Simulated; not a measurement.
# AlBr, PBE: a self-consistent calculation at fixed positions

Program: an electronic-structure code (development build), plane waves with its own PAW datasets. The cell is a known structure type with other elements put in, at an estimated volume. It was generated, and needn't be a real material.

## Input

Lengths are in Å, energies in eV and positions fractional. Keys for the starting density, mixing and convergence are left out.

```yaml
crystal:
  lattice:
    - [3.707826, 0.0, 0.0]
    - [0.0, 3.707826, 0.0]
    - [0.0, 0.0, 3.707826]
  atoms:
    - { symbol: Al, position: [0.0, 0.0, 0.0] }
    - { symbol: Br, position: [0.5, 0.5, 0.5] }
kpoints:
  mp_grid: { grid: [5, 5, 5], shift: [0.0, 0.0, 0.0] }
magnetization:
  spin_polarized: false
scf:
  occupations: { method: fermi_dirac }
  lower_state_search: "off"
hamiltonian:
  pseudopotentials: { kind: paw }
  xc: pbe
basis:
  ecutwfc: 420
```

## Result

- Free energy: -3320.8315 eV per cell, -1660.4157 eV per atom (its zero depends on the PAW datasets)
- Energy extrapolated to zero smearing: -3320.8310 eV per cell
- Valence electrons: 10
- k-points at the start of the run: 10
- Spin: not polarised

Electrons near each atom are the smooth valence density's integral over a sphere (radii in Å: Al 1.40, Br 1.40). The spheres may overlap, only waves up to 11 Å⁻¹ are summed, and the values aren't ionic charges.

| Atom | Electrons |
|---|---|
| Al 1 | 1.57 |
| Br 2 | 6.04 |

Long-wave Fourier components of the smooth valence density, as the integral over the cell of the density times exp(-iG·r), in electrons:

| h k l | d, Å | Re | Im |
|---|---|---|---|
| 0 0 1 | 3.708 | -3.05 | 0.00 |
| 0 1 0 | 3.708 | -3.05 | 0.00 |
| 1 0 0 | 3.708 | -3.05 | 0.00 |
| 0 1 1 | 2.622 | 2.34 | 0.00 |
| 0 1 -1 | 2.622 | 2.34 | 0.00 |
| 1 0 1 | 2.622 | 2.34 | 0.00 |
| 1 0 -1 | 2.622 | 2.34 | 0.00 |
| 1 1 0 | 2.622 | 2.34 | 0.00 |
| 1 -1 0 | 2.622 | 2.34 | 0.00 |
| 1 1 1 | 2.141 | -1.04 | 0.00 |
| 1 1 -1 | 2.141 | -1.04 | 0.00 |
| 1 -1 1 | 2.141 | -1.04 | 0.00 |
| 1 -1 -1 | 2.141 | -1.04 | 0.00 |
| 0 0 2 | 1.854 | 0.34 | 0.00 |

This state isn't known to be the ground state.
